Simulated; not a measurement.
# Br4Os, PBE0: a self-consistent calculation at fixed positions

Program: an electronic-structure code (development build), plane waves with its own PAW datasets. The cell is a known structure type with other elements put in, at an estimated volume. It was generated, and needn't be a real material.

## Input

Lengths are in Å, energies in eV and positions fractional. Keys for the starting density, mixing and convergence are left out.

```yaml
crystal:
  lattice:
    - [4.199138, 4.409386, 0.0]
    - [4.199138, -4.409386, 0.0]
    - [0.0, 0.0, -3.770697]
  atoms:
    - { symbol: Br, position: [0.1894, 0.8106, 0.5] }
    - { symbol: Br, position: [0.8106, 0.1894, 0.5] }
    - { symbol: Os, position: [0.0, 0.0, 0.0] }
    - { symbol: Br, position: [0.2852, 0.2852, 0.0] }
    - { symbol: Br, position: [0.7148, 0.7148, 0.0] }
kpoints:
  mp_grid: { grid: [2, 2, 4], shift: [0, 0, 0] }
magnetization:
  spin_polarized: false
scf:
  occupations: { method: cold, width: 0.0371 }
hamiltonian:
  pseudopotentials: { kind: paw }
  xc: pbe0
basis:
  ecutwfc: 420
```

## Result

The hybrid ran on the mesh above. Its free energy and density were then corrected to a 3×3×5 mesh, by adding the change that a PBE run showed between the two meshes.

- Free energy: -22522.9433 eV per cell, -4504.5887 eV per atom (its zero depends on the PAW datasets)
- Valence electrons: 44
- k-points at the start of the run: 9
- Spin: not polarised

Electrons near each atom are the smooth valence density's integral over a sphere (radii in Å: Br 1.40, Os 1.40). The spheres may overlap, only waves up to 11 Å⁻¹ are summed, and the values aren't ionic charges.

| Atom | Electrons |
|---|---|
| Br 1 | 6.15 |
| Br 2 | 6.15 |
| Os 3 | 14.81 |
| Br 4 | 6.10 |
| Br 5 | 6.10 |

Long-wave Fourier components of the smooth valence density, as its integral over the cell times exp(-iG·r), in electrons:

| h k l | d, Å | Re | Im |
|---|---|---|---|
| 0 1 0 | 6.082 | 15.3 | 0.00 |
| 1 0 0 | 6.082 | 15.3 | 0.00 |
| 1 -1 0 | 4.409 | 14.5 | 0.00 |
| 1 1 0 | 4.199 | 12.2 | 0.00 |
| 0 0 1 | 3.771 | 10.8 | 0.00 |
| 0 1 1 | 3.205 | 5.87 | 0.00 |
| 0 1 -1 | 3.205 | 5.87 | 0.00 |
| 1 0 1 | 3.205 | 5.87 | 0.00 |
| 1 0 -1 | 3.205 | 5.87 | 0.00 |
| 0 2 0 | 3.041 | -0.20 | 0.00 |
| 2 0 0 | 3.041 | -0.20 | 0.00 |
| 1 -1 1 | 2.866 | 17.4 | 0.00 |
| 1 -1 -1 | 2.866 | 17.4 | 0.00 |
| 1 1 1 | 2.806 | -1.06 | 0.00 |

This state isn't known to be the ground state.
